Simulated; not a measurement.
# TaCuN2, a composed functional: a self-consistent calculation at fixed positions

Program: an electronic-structure code (development build), plane waves with its own PAW datasets. The cell is strained, with displaced atoms. It was generated, and needn't be a real material.

## Input

Lengths are in Å, energies in eV and positions fractional. Keys for the starting density, mixing and convergence are left out.

```yaml
crystal:
  lattice:
    - [3.277277, -0.083284, -0.054168]
    - [-1.710765, 2.716504, -0.008934]
    - [-0.052317, -1.860325, 6.081116]
  atoms:
    - { symbol: Ta, position: [0.475892, 0.987296, 0.481804], spin: 0.0 }
    - { symbol: Cu, position: [0.0096, 0.988303, 0.991351], spin: 1.0 }
    - { symbol: "N", position: [0.154927, 0.271351, 0.383317], spin: 0.0 }
    - { symbol: "N", position: [0.906062, 0.780884, 0.62942], spin: 0.0 }
kpoints:
  mp_grid: { grid: [4, 4, 2], shift: [0, 0, 0] }
magnetization:
  spin_polarized: true
scf:
  occupations: { method: fermi_dirac, width: 0.0969 }
hamiltonian:
  pseudopotentials: { kind: paw }
  xc:
    exchange: hjs_pbesol
    correlation: pbesol
    exx: { coeff: 0.292, omega: 0.236 }
basis:
  ecutwfc: 420
```

## Result

The hybrid ran on the mesh above. Its free energy and density were then corrected to a 7×7×3 mesh, by adding the change that a PBEsol run showed between the two meshes.

- Free energy: -17204.8730 eV per cell, -4301.2183 eV per atom (its zero depends on the PAW datasets)
- Valence electrons: 42
- k-points at the start of the run: 20
- Spin: collinear, with every site's spin moment under 0.01 μB

Electrons near each atom are the smooth valence density's integral over a sphere (radii in Å: Ta 1.40, Cu 1.40, N 1.02). The spheres may overlap, only waves up to 11 Å⁻¹ are summed, and the values aren't ionic charges.

| Atom | Electrons |
|---|---|
| Ta 1 | 12.35 |
| Cu 2 | 18.14 |
| N 3 | 5.36 |
| N 4 | 5.13 |

Long-wave Fourier components of the smooth valence density, as its integral over the cell times exp(-iG·r), in electrons:

| h k l | d, Å | Re | Im |
|---|---|---|---|
| 0 0 1 | 6.053 | 0.40 | 0.08 |
| 0 0 2 | 3.026 | 21.1 | 3.09 |
| 1 -1 0 | 2.831 | 13.0 | -2.47 |
| 1 -1 1 | 2.715 | 19.3 | -0.07 |
| 1 0 0 | 2.680 | 12.7 | -2.59 |
| 0 1 -1 | 2.654 | 12.5 | -0.08 |
| 1 0 -1 | 2.643 | 19.0 | -1.31 |
| 0 1 0 | 2.544 | 18.7 | 1.33 |
| 1 -1 -1 | 2.436 | 12.1 | -2.69 |
| 0 1 -2 | 2.330 | 12.0 | -0.65 |
| 1 0 1 | 2.295 | 11.9 | 2.31 |
| 1 -1 2 | 2.230 | 4.91 | -1.22 |
| 1 0 -2 | 2.227 | 4.54 | -1.38 |
| 0 1 1 | 2.124 | 4.84 | 1.48 |

This state isn't known to be the ground state.
